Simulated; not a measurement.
# CaPd2Ga3, a composed functional: a self-consistent calculation at fixed positions

Program: an electronic-structure code (development build), plane waves with its own PAW datasets. The cell is a known structure type with other elements put in, then strained and with its atoms displaced. It was generated, and needn't be a real material.

## Input

Lengths are in Å, energies in eV and positions fractional. Keys for the starting density, mixing and convergence are left out.

```yaml
crystal:
  lattice:
    - [5.487748, 0.030634, -0.025792]
    - [-2.717344, 4.811581, -0.02843]
    - [-0.020061, -0.037115, 4.30672]
  atoms:
    - { symbol: Ca, position: [0.011173, 0.013451, 0.012293] }
    - { symbol: Pd, position: [0.324016, 0.646771, 0.039551] }
    - { symbol: Pd, position: [0.721078, 0.306402, 0.004589] }
    - { symbol: Ga, position: [0.486268, 0.034746, 0.513983] }
    - { symbol: Ga, position: [0.532886, 0.49874, 0.50714] }
    - { symbol: Ga, position: [0.003666, 0.528018, 0.495036] }
kpoints:
  mp_grid: { grid: [4, 4, 4], shift: [0.5, 0.5, 0.0] }
magnetization:
  spin_polarized: false
scf:
  occupations: { method: fermi_dirac }
  lower_state_search: "off"
hamiltonian:
  pseudopotentials: { kind: paw }
  xc: { exchange: { b88: 0.63, rpw86: 0.37 }, correlation: lda }
basis:
  ecutwfc: 420
```

## Result

- Free energy: -27460.2460 eV per cell, -4576.7077 eV per atom (its zero depends on the PAW datasets)
- Energy extrapolated to zero smearing: -27460.1821 eV per cell
- Valence electrons: 85
- k-points at the start of the run: 32
- Spin: not polarised

Electrons near each atom are the smooth valence density's integral over a sphere (radii in Å: Ca 1.40, Pd 1.40, Ga 1.40). The spheres may overlap, only waves up to 11 Å⁻¹ are summed, and the values aren't ionic charges.

| Atom | Electrons |
|---|---|
| Ca 1 | 8.44 |
| Pd 2 | 17.32 |
| Pd 3 | 17.44 |
| Ga 4 | 12.16 |
| Ga 5 | 12.15 |
| Ga 6 | 12.22 |

Long-wave Fourier components of the smooth valence density, as its integral over the cell times exp(-iG·r), in electrons:

| h k l | d, Å | Re | Im |
|---|---|---|---|
| 0 1 0 | 4.826 | -18.0 | -3.31 |
| 1 0 0 | 4.793 | -12.7 | 1.86 |
| 1 -1 0 | 4.748 | -22.7 | -1.40 |
| 0 0 1 | 4.306 | 3.74 | -3.46 |
| 0 1 -1 | 3.241 | 1.67 | -4.33 |
| 1 0 -1 | 3.230 | 9.98 | 0.69 |
| 1 -1 1 | 3.190 | 1.94 | 11.9 |
| 1 -1 -1 | 3.189 | -3.75 | 9.70 |
| 0 1 1 | 3.186 | 6.23 | 0.07 |
| 1 0 1 | 3.177 | 5.05 | -0.43 |
| 1 1 0 | 2.789 | 18.1 | 0.48 |
| 1 -2 0 | 2.762 | 16.5 | -8.07 |
| 2 -1 0 | 2.744 | 14.6 | -2.83 |
| 0 2 0 | 2.413 | 17.3 | -9.74 |

This state isn't known to be the ground state.
